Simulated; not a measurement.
# Si4Ta4Rh4, r2SCAN: a self-consistent calculation at fixed positions

Program: an electronic-structure code (development build), plane waves with its own PAW datasets. The cell is strained, with displaced atoms. It was generated, and needn't be a real material.

## Input

Lengths are in Å, energies in eV and positions fractional. Keys for the starting density, mixing and convergence are left out.

```yaml
crystal:
  lattice:
    - [6.413797, -0.021442, -0.000813]
    - [-0.01262, 3.763957, 0.003623]
    - [-0.000932, 0.007056, 7.347751]
  atoms:
    - { symbol: Si, position: [0.778981, 0.247053, 0.631582] }
    - { symbol: Si, position: [0.720271, 0.757394, 0.14556] }
    - { symbol: Si, position: [0.281121, 0.260928, 0.866056] }
    - { symbol: Si, position: [0.216843, 0.763502, 0.358414] }
    - { symbol: Ta, position: [0.028753, 0.246934, 0.180799] }
    - { symbol: Ta, position: [0.471827, 0.741702, 0.672199] }
    - { symbol: Ta, position: [0.516007, 0.260926, 0.320781] }
    - { symbol: Ta, position: [0.969067, 0.763075, 0.820701] }
    - { symbol: Rh, position: [0.129991, 0.250692, 0.564741] }
    - { symbol: Rh, position: [0.35657, 0.73827, 0.068571] }
    - { symbol: Rh, position: [0.643968, 0.251949, 0.941035] }
    - { symbol: Rh, position: [0.852243, 0.752285, 0.433539] }
kpoints:
  mp_grid: { grid: [3, 5, 3], shift: [0.0, 0.0, 0.5] }
magnetization:
  spin_polarized: false
scf:
  occupations: { method: fermi_dirac }
  lower_state_search: "off"
hamiltonian:
  pseudopotentials: { kind: paw }
  xc: r2scan
basis:
  ecutwfc: 500
```

## Result

- Free energy: -68004.4646 eV per cell, -5667.0387 eV per atom (its zero depends on the PAW datasets)
- Energy extrapolated to zero smearing: -68004.4116 eV per cell
- Valence electrons: 136
- k-points at the start of the run: 23
- Spin: not polarised

Electrons near each atom are the smooth valence density's integral over a sphere (radii in Å: Si 1.40, Ta 1.40, Rh 1.40). The spheres may overlap, only waves up to 11 Å⁻¹ are summed, and the values aren't ionic charges.

| Atom | Electrons |
|---|---|
| Si 1 | 4.16 |
| Si 2 | 4.17 |
| Si 3 | 4.05 |
| Si 4 | 4.19 |
| Ta 5 | 11.16 |
| Ta 6 | 11.09 |
| Ta 7 | 11.16 |
| Ta 8 | 11.10 |
| Rh 9 | 16.74 |
| Rh 10 | 16.77 |
| Rh 11 | 16.68 |
| Rh 12 | 16.80 |

Long-wave Fourier components of the smooth valence density, as the integral over the cell of the density times exp(-iG·r), in electrons:

| h k l | d, Å | Re | Im |
|---|---|---|---|
| 0 0 1 | 7.348 | -0.53 | -1.59 |
| 1 0 0 | 6.414 | 0.55 | 0.47 |
| 1 0 -1 | 4.832 | -16.2 | -1.44 |
| 1 0 1 | 4.831 | -17.8 | 0.67 |
| 0 1 0 | 3.764 | -0.97 | -0.07 |
| 0 0 2 | 3.674 | 13.1 | -1.17 |
| 0 1 1 | 3.353 | -3.98 | 0.05 |
| 0 1 -1 | 3.347 | 3.12 | -1.05 |
| 1 -1 0 | 3.256 | 2.58 | 1.83 |
| 1 1 0 | 3.237 | 2.06 | -0.03 |
| 2 0 0 | 3.207 | 12.6 | 0.74 |
| 1 0 -2 | 3.188 | 23.6 | 1.02 |
| 1 0 2 | 3.188 | -24.4 | 1.76 |
| 1 -1 -1 | 2.979 | -25.2 | -0.53 |

This state isn't known to be the ground state.
